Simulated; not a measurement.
# Pd2Ba2, r2SCANh: a self-consistent calculation at fixed positions

Program: an electronic-structure code (development build), plane waves with its own PAW datasets. The cell is a known structure type with other elements put in, at an estimated volume. It was generated, and needn't be a real material.

## Input

Lengths are in Å, energies in eV and positions fractional. Keys for the starting density, mixing and convergence are left out.

```yaml
crystal:
  lattice:
    - [2.523539, 4.370897, 0.0]
    - [-2.523539, 4.370897, 0.0]
    - [0.0, 0.0, 5.409365]
  atoms:
    - { symbol: Pd, position: [0.0, 0.0, 0.0], spin: 1.0 }
    - { symbol: Pd, position: [0.0, 0.0, 0.5], spin: 1.0 }
    - { symbol: Ba, position: [0.3333, 0.3334, 0.25], spin: 0.0 }
    - { symbol: Ba, position: [0.6666, 0.6667, 0.75], spin: 0.0 }
kpoints:
  mp_grid: { grid: [3, 3, 2], shift: [0, 0, 0] }
magnetization:
  spin_polarized: true
scf:
  occupations: { method: fermi_dirac }
hamiltonian:
  pseudopotentials: { kind: paw }
  xc: r2scanh
basis:
  ecutwfc: 500
```

## Result

The hybrid ran on the mesh above. Its free energy and density were then corrected to a 4×4×4 mesh, by adding the change that an r2SCAN run showed between the two meshes.

- Free energy: -25902.0461 eV per cell, -6475.5115 eV per atom (its zero depends on the PAW datasets)
- Valence electrons: 56
- k-points at the start of the run: 8
- Spin: collinear
- Total spin moment of the cell: about -0.1 μB

Electrons near each atom are the smooth valence density's integral over a sphere (radii in Å: Pd 1.40, Ba 1.40). The spheres may overlap, only waves up to 11 Å⁻¹ are summed, and the values aren't ionic charges. The spin moments are the program's own, from other spheres that don't overlap.

| Atom | Electrons | Spin moment, μB |
|---|---|---|
| Pd 1 | 17.36 | 0.00 |
| Pd 2 | 17.36 | 0.00 |
| Ba 3 | 7.39 | -0.01 |
| Ba 4 | 7.39 | -0.01 |

Long-wave Fourier components of the smooth valence density, as the integral over the cell of the density times exp(-iG·r), in electrons:

| h k l | d, Å | Re | Im |
|---|---|---|---|
| 0 1 0 | 4.371 | 23.7 | 0.00 |
| 1 0 0 | 4.371 | 23.7 | 0.00 |
| 1 1 0 | 4.371 | 23.7 | 0.00 |
| 0 1 1 | 3.400 | -7.25 | 0.00 |
| 0 1 -1 | 3.400 | 7.25 | 0.00 |
| 1 0 1 | 3.400 | -7.25 | 0.00 |
| 1 0 -1 | 3.400 | 7.25 | 0.00 |
| 1 1 1 | 3.400 | 7.25 | 0.00 |
| 1 1 -1 | 3.400 | -7.25 | 0.00 |
| 0 0 2 | 2.705 | 15.7 | 0.00 |
| 1 -1 0 | 2.523 | 24.4 | 0.00 |
| 1 2 0 | 2.523 | 24.4 | 0.00 |
| 2 1 0 | 2.523 | 24.4 | 0.00 |
| 0 1 2 | 2.300 | 19.7 | 0.00 |

This state isn't known to be the ground state. The atoms' spin moments are those before the correction to the finer mesh.
